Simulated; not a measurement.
# Cr2Cl4, r2SCAN: a self-consistent calculation at fixed positions

Program: an electronic-structure code (development build), plane waves with its own PAW datasets. The cell is disordered. It was generated, and needn't be a real material.

## Input

Lengths are in Å, energies in eV and positions fractional. Keys for the starting density, mixing and convergence are left out.

```yaml
crystal:
  lattice:
    - [5.077337, -0.830024, 0.908003]
    - [0.419219, 5.509348, -0.054228]
    - [0.9299, 0.752007, 5.350677]
  atoms:
    - { symbol: Cr, position: [0.776415, 0.630505, 0.685562] }
    - { symbol: Cr, position: [0.204243, 0.212742, 0.459191] }
    - { symbol: Cl, position: [0.544884, 0.090252, 0.840204] }
    - { symbol: Cl, position: [0.113754, 0.716542, 0.031385] }
    - { symbol: Cl, position: [0.466786, 0.745376, 0.310938] }
    - { symbol: Cl, position: [0.951578, 0.229585, 0.032157] }
kpoints:
  mp_grid: { grid: [4, 4, 4], shift: [0.0, 0.0, 0.0] }
magnetization:
  spin_polarized: false
scf:
  occupations: { method: fermi_dirac }
  lower_state_search: "off"
hamiltonian:
  pseudopotentials: { kind: paw }
  xc: r2scan
basis:
  ecutwfc: 500
```

## Result

- Free energy: -11091.9168 eV per cell, -1848.6528 eV per atom (its zero depends on the PAW datasets)
- Energy extrapolated to zero smearing: -11091.7693 eV per cell
- Valence electrons: 56
- k-points at the start of the run: 36
- Spin: not polarised

Electrons near each atom are the smooth valence density's integral over a sphere (radii in Å: Cr 1.40, Cl 1.28). The spheres may overlap, only waves up to 11 Å⁻¹ are summed, and the values aren't ionic charges.

| Atom | Electrons |
|---|---|
| Cr 1 | 12.39 |
| Cr 2 | 12.39 |
| Cl 3 | 6.12 |
| Cl 4 | 6.12 |
| Cl 5 | 6.12 |
| Cl 6 | 6.11 |

Long-wave Fourier components of the smooth valence density, as the integral over the cell of the density times exp(-iG·r), in electrons:

| h k l | d, Å | Re | Im |
|---|---|---|---|
| 0 1 0 | 5.418 | -1.19 | -0.26 |
| 0 0 1 | 5.126 | -4.11 | 5.14 |
| 1 0 0 | 4.915 | 4.03 | -1.22 |
| 1 0 1 | 4.330 | -11.1 | 4.95 |
| 0 1 1 | 4.103 | -0.88 | 0.04 |
| 1 -1 0 | 3.920 | 7.10 | -2.69 |
| 0 1 -1 | 3.433 | 5.49 | 7.43 |
| 1 1 1 | 3.429 | 10.8 | 0.68 |
| 1 1 0 | 3.413 | -14.9 | -11.4 |
| 1 -1 1 | 3.339 | -5.15 | 3.07 |
| 1 0 -1 | 3.077 | 14.9 | 4.79 |
| 1 -1 -1 | 2.929 | -26.6 | 0.63 |
| 0 2 0 | 2.709 | -15.7 | -17.4 |
| 1 0 2 | 2.660 | 18.3 | -20.0 |

This state isn't known to be the ground state. Spin polarisation was switched off, and a magnetic state may lie much lower.
